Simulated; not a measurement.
# Se4CrNb2Cu, r2SCAN with spin-orbit coupling: a self-consistent calculation at fixed positions

Program: an electronic-structure code (development build), plane waves with its own PAW datasets. The cell is a crystal's, with a point defect. It was generated, and needn't be a real material.

## Input

Lengths are in Å, energies in eV and positions fractional. Keys for the starting density, mixing and convergence are left out.

```yaml
crystal:
  lattice:
    - [0.002877, 3.558514, -0.029423]
    - [4.006512, -1.822417, 5.615724]
    - [3.211173, 0.048957, -5.7056]
  atoms:
    - { symbol: Se, position: [0.631803, 0.252096, 0.975331] }
    - { symbol: Se, position: [0.364176, 0.725865, 0.021044] }
    - { symbol: Cr, position: [0.998758, 0.997317, 0.997237], spin: 3, spin_axis: [0.00081, 0.99997, -0.00827] }
    - { symbol: Se, position: [0.890105, 0.800558, 0.554159] }
    - { symbol: Se, position: [0.104837, 0.194295, 0.434314] }
    - { symbol: Nb, position: [0.254432, 0.506109, 0.307674], spin: 1, spin_axis: [0.00081, 0.99997, -0.00827] }
    - { symbol: Nb, position: [0.717091, 0.484874, 0.682032], spin: 1, spin_axis: [0.00081, 0.99997, -0.00827] }
    - { symbol: Cu, position: [0.41806, 0.990014, 0.460656], spin: 1, spin_axis: [0.00081, 0.99997, -0.00827] }
kpoints:
  mp_grid: { grid: [5, 3, 3], shift: [0.5, 0.5, 0.0] }
magnetization:
  noncollinear: true
  spin_orbit: true
scf:
  occupations: { method: fermi_dirac }
hamiltonian:
  pseudopotentials: { kind: paw_fr }
  xc: r2scan
total_charge: 1
basis:
  ecutwfc: 500
```

## Result

- Free energy: -41045.9509 eV per cell, -5130.7439 eV per atom (its zero depends on the PAW datasets)
- Energy extrapolated to zero smearing: -41045.8979 eV per cell
- Valence electrons: 122
- k-points at the start of the run: 45
- Spin: spinor wavefunctions
- Total spin moment of the cell: about (0.0, 3.4, 0.0) μB

Electrons near each atom are the smooth valence density's integral over a sphere (radii in Å: Se 1.40, Cr 1.40, Nb 1.40, Cu 1.40). The spheres may overlap, only waves up to 11 Å⁻¹ are summed, and the values aren't ionic charges. The spin moments are the program's own, under a smooth weight round each atom that overlaps its neighbours', so an atom can show some of a neighbour's spin and they needn't add up to the total.

| Atom | Electrons | Spin moment (x, y, z), μB |
|---|---|---|
| Se 1 | 15.12 | 0.00, -0.03, 0.00 |
| Se 2 | 15.12 | 0.00, -0.03, 0.00 |
| Cr 3 | 13.10 | 0.00, 3.08, -0.03 |
| Se 4 | 15.33 | 0.00, -0.01, 0.00 |
| Se 5 | 15.51 | 0.00, -0.01, 0.00 |
| Nb 6 | 11.14 | 0.00, 0.02, 0.00 |
| Nb 7 | 11.14 | 0.00, 0.01, 0.00 |
| Cu 8 | 18.93 | 0.00, -0.02, 0.00 |

Long-wave Fourier components of the smooth valence density, as its integral over the cell times exp(-iG·r), in electrons:

| h k l | d, Å | Re | Im |
|---|---|---|---|
| 0 1 0 | 6.240 | 15.5 | 0.68 |
| 0 0 1 | 5.931 | -11.2 | -4.98 |
| 0 1 -1 | 5.658 | -3.18 | 2.75 |
| 0 1 1 | 3.604 | -11.6 | -4.68 |
| 1 -1 0 | 3.428 | 0.82 | -5.88 |
| 0 2 -1 | 3.421 | -8.98 | -1.00 |
| 1 0 0 | 3.416 | -2.41 | -7.58 |
| 0 1 -2 | 3.268 | 16.8 | -6.75 |
| 1 -1 1 | 3.146 | 7.44 | 11.0 |
| 0 2 0 | 3.120 | -1.24 | -0.69 |
| 1 0 -1 | 3.105 | 13.8 | 4.84 |
| 0 0 2 | 2.966 | 49.3 | 8.21 |
| 1 0 1 | 2.834 | -27.6 | 7.31 |
| 0 2 -2 | 2.829 | -27.0 | -6.39 |

This state isn't known to be the ground state.
